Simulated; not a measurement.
# Li3Cl3CsHgF3, r2SCAN: a self-consistent calculation at fixed positions

Program: an electronic-structure code (development build), plane waves with its own PAW datasets. The cell is a stack of two films. It was generated, and needn't be a real material.

## Input

Lengths are in Å, energies in eV and positions fractional. Keys for the starting density, mixing and convergence are left out.

```yaml
crystal:
  lattice:
    - [4.161894, -0.013802, 0.081686]
    - [0.013802, -4.1663, 0.061997]
    - [0.252812, -0.191877, 12.778215]
  atoms:
    - { symbol: Li, position: [0.03871, 0.849116, 0.074876] }
    - { symbol: Li, position: [0.56482, 0.352175, 0.244958] }
    - { symbol: Li, position: [0.066906, 0.859501, 0.399935] }
    - { symbol: Cl, position: [0.550288, 0.384763, 0.076935] }
    - { symbol: Cl, position: [0.068773, 0.881301, 0.228272] }
    - { symbol: Cl, position: [0.516557, 0.416516, 0.390015] }
    - { symbol: Cs, position: [0.082959, 0.570163, 0.861656] }
    - { symbol: Hg, position: [0.595793, 0.047225, 0.644856] }
    - { symbol: F, position: [0.605541, 0.565201, 0.632575] }
    - { symbol: F, position: [0.132951, 0.018198, 0.638429] }
    - { symbol: F, position: [0.566806, 0.025737, 0.86983] }
kpoints:
  mp_grid: { grid: [4, 4, 2], shift: [0.0, 0.0, 0.5] }
magnetization:
  spin_polarized: false
scf:
  occupations: { method: gaussian, width: 0.0164 }
  lower_state_search: "off"
hamiltonian:
  pseudopotentials: { kind: paw }
  xc: r2scan
basis:
  ecutwfc: 500
```

## Result

- Free energy: -25819.5704 eV per cell, -2347.2337 eV per atom (its zero depends on the PAW datasets)
- Energy extrapolated to zero smearing: -25819.5704 eV per cell
- Valence electrons: 80
- k-points at the start of the run: 16
- Spin: not polarised

Electrons near each atom are the smooth valence density's integral over a sphere (radii in Å: Li 1.40, Cl 1.28, Cs 1.40, Hg 1.40, F 0.96). The spheres may overlap, only waves up to 11 Å⁻¹ are summed, and the values aren't ionic charges.

| Atom | Electrons |
|---|---|
| Li 1 | 2.91 |
| Li 2 | 3.55 |
| Li 3 | 2.55 |
| Cl 4 | 6.26 |
| Cl 5 | 6.34 |
| Cl 6 | 6.31 |
| Cs 7 | 6.70 |
| Hg 8 | 18.73 |
| F 9 | 6.75 |
| F 10 | 6.78 |
| F 11 | 6.68 |

Long-wave Fourier components of the smooth valence density, as its integral over the cell times exp(-iG·r), in electrons:

| h k l | d, Å | Re | Im |
|---|---|---|---|
| 0 0 1 | 12.767 | -8.78 | 17.2 |
| 0 0 2 | 6.383 | -9.36 | -17.4 |
| 0 0 3 | 4.255 | 17.1 | 13.0 |
| 0 1 0 | 4.165 | 13.6 | -2.50 |
| 1 0 0 | 4.159 | -18.2 | 7.53 |
| 1 0 1 | 4.001 | 0.26 | -14.1 |
| 0 1 1 | 3.995 | -5.25 | 15.6 |
| 0 1 -1 | 3.925 | -8.39 | -12.1 |
| 1 0 -1 | 3.910 | 14.1 | 6.95 |
| 1 0 2 | 3.549 | 5.88 | 8.07 |
| 0 1 2 | 3.537 | -9.72 | -13.8 |
| 0 1 -2 | 3.442 | -4.36 | 10.9 |
| 1 0 -2 | 3.424 | -7.92 | -7.94 |
| 0 0 4 | 3.192 | -33.4 | 6.60 |

This state isn't known to be the ground state.
